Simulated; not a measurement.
# YSi2Pt2, r2SCAN with spin-orbit coupling: a self-consistent calculation at fixed positions

Program: an electronic-structure code (development build), plane waves with its own PAW datasets. The cell is strained, with displaced atoms. It was generated, and needn't be a real material.

## Input

Lengths are in Å, energies in eV and positions fractional. Keys for the starting density, mixing and convergence are left out.

```yaml
crystal:
  lattice:
    - [0.008744, 4.156346, -0.006209]
    - [4.170968, 0.008744, 0.028154]
    - [2.056653, 2.089867, -4.938608]
  atoms:
    - { symbol: "Y", position: [0.953476, 0.017811, 0.037376] }
    - { symbol: Si, position: [0.373846, 0.391069, 0.223742] }
    - { symbol: Si, position: [0.597304, 0.597178, 0.750845] }
    - { symbol: Pt, position: [0.705232, 0.172286, 0.538695] }
    - { symbol: Pt, position: [0.231678, 0.715068, 0.468863] }
kpoints:
  mp_grid: { grid: [5, 5, 4], shift: [0.0, 0.0, 0.0] }
magnetization:
  noncollinear: true
  spin_orbit: true
scf:
  occupations: { method: fermi_dirac }
hamiltonian:
  pseudopotentials: { kind: paw_fr }
  xc: r2scan
basis:
  ecutwfc: 500
```

## Result

- Free energy: -30161.3847 eV per cell, -6032.2769 eV per atom (its zero depends on the PAW datasets)
- Energy extrapolated to zero smearing: -30161.3408 eV per cell
- Valence electrons: 55
- k-points at the start of the run: 51
- Spin: spinor wavefunctions, with every site's spin moment under 0.01 μB

Electrons near each atom are the smooth valence density's integral over a sphere (radii in Å: Y 1.40, Si 1.40, Pt 1.40). The spheres may overlap, only waves up to 11 Å⁻¹ are summed, and the values aren't ionic charges.

| Atom | Electrons |
|---|---|
| Y 1 | 8.86 |
| Si 2 | 3.93 |
| Si 3 | 4.03 |
| Pt 4 | 17.30 |
| Pt 5 | 17.33 |

Long-wave Fourier components of the smooth valence density, as the integral over the cell of the density times exp(-iG·r), in electrons:

| h k l | d, Å | Re | Im |
|---|---|---|---|
| 0 0 1 | 4.949 | -20.6 | -1.15 |
| 0 1 0 | 3.862 | 7.02 | 0.33 |
| 1 0 1 | 3.836 | 0.52 | -0.69 |
| 1 0 0 | 3.828 | 1.39 | 1.24 |
| 0 1 1 | 3.825 | 5.92 | -1.86 |
| 1 1 1 | 2.950 | -11.4 | -10.8 |
| 1 -1 0 | 2.938 | -14.4 | 5.49 |
| 0 1 -1 | 2.605 | -1.13 | -1.94 |
| 1 0 2 | 2.588 | 11.4 | 0.40 |
| 1 0 -1 | 2.580 | 9.80 | 3.40 |
| 0 1 2 | 2.571 | -1.02 | -3.94 |
| 1 1 0 | 2.542 | 19.5 | 10.2 |
| 1 -1 1 | 2.539 | 21.5 | -2.44 |
| 1 1 2 | 2.526 | 19.3 | 7.37 |

This state isn't known to be the ground state.
